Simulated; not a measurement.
# Ca3Co2O8, a composed functional: a self-consistent calculation at fixed positions

Program: an electronic-structure code (development build), plane waves with its own PAW datasets. The cell is a known structure type with other elements put in, at an estimated volume. It was generated, and needn't be a real material.

## Input

Lengths are in Å, energies in eV and positions fractional. Keys for the starting density, mixing and convergence are left out.

```yaml
crystal:
  lattice:
    - [0.0, 5.32176863, 0.0]
    - [4.73695555, -2.66088481, 0.0]
    - [-1.59773783, 2.66088481, -6.17465101]
  atoms:
    - { symbol: Ca, position: [0.0, 0.0, 0.0] }
    - { symbol: Ca, position: [0.7997, 0.1992, 0.5998] }
    - { symbol: Ca, position: [0.2003, 0.8008, 0.4002] }
    - { symbol: Co, position: [0.5926, 0.4032, 0.218] }
    - { symbol: Co, position: [0.4074, 0.5968, 0.782] }
    - { symbol: O, position: [0.734, 0.761, 0.293] }
    - { symbol: O, position: [0.266, 0.239, 0.707] }
    - { symbol: O, position: [0.674, 0.306, 0.958] }
    - { symbol: O, position: [0.326, 0.694, 0.042] }
    - { symbol: O, position: [0.7867, 0.7296, 0.6942] }
    - { symbol: O, position: [0.7513, 0.2704, 0.3058] }
    - { symbol: O, position: [0.2133, 0.2704, 0.3058] }
    - { symbol: O, position: [0.2487, 0.7296, 0.6942] }
kpoints:
  mp_grid: { grid: [4, 4, 3], shift: [0.0, 0.5, 0.0] }
magnetization:
  spin_polarized: false
scf:
  occupations: { method: fermi_dirac }
  lower_state_search: "off"
hamiltonian:
  pseudopotentials: { kind: paw }
  xc: { exchange: rpw86, correlation: pbe }
basis:
  ecutwfc: 420
```

## Result

- Free energy: -20400.4705 eV per cell, -1569.2670 eV per atom (its zero depends on the PAW datasets)
- Energy extrapolated to zero smearing: -20400.4205 eV per cell
- Valence electrons: 112
- k-points at the start of the run: 24
- Spin: not polarised

Electrons near each atom are the smooth valence density's integral over a sphere (radii in Å: Ca 1.40, Co 1.39, O 0.95). The spheres may overlap, only waves up to 11 Å⁻¹ are summed, and the values aren't ionic charges.

| Atom | Electrons |
|---|---|
| Ca 1 | 8.48 |
| Ca 2 | 8.55 |
| Ca 3 | 8.55 |
| Co 4 | 19.50 |
| Co 5 | 19.50 |
| O 6 | 5.73 |
| O 7 | 5.73 |
| O 8 | 5.74 |
| O 9 | 5.74 |
| O 10 | 5.68 |
| O 11 | 5.68 |
| O 12 | 5.68 |
| O 13 | 5.68 |

Long-wave Fourier components of the smooth valence density, as its integral over the cell times exp(-iG·r), in electrons:

| h k l | d, Å | Re | Im |
|---|---|---|---|
| 0 0 1 | 6.175 | 1.16 | 0.00 |
| 0 1 0 | 4.586 | -17.4 | 0.00 |
| 1 -1 1 | 4.502 | -15.6 | 0.00 |
| 1 0 0 | 4.502 | -15.6 | 0.00 |
| 0 1 -1 | 4.223 | 11.0 | 0.00 |
| 1 -1 0 | 4.146 | 8.77 | 0.00 |
| 1 0 1 | 4.146 | 8.77 | 0.00 |
| 0 1 1 | 3.306 | -17.6 | 0.00 |
| 1 0 -1 | 3.280 | -20.1 | 0.00 |
| 1 -1 2 | 3.280 | -20.1 | 0.00 |
| 0 0 2 | 3.087 | -27.6 | 0.00 |
| 0 1 -2 | 2.923 | 27.9 | 0.00 |
| 1 -1 -1 | 2.893 | 27.3 | 0.00 |
| 1 0 2 | 2.893 | 27.3 | 0.00 |

This state isn't known to be the ground state.
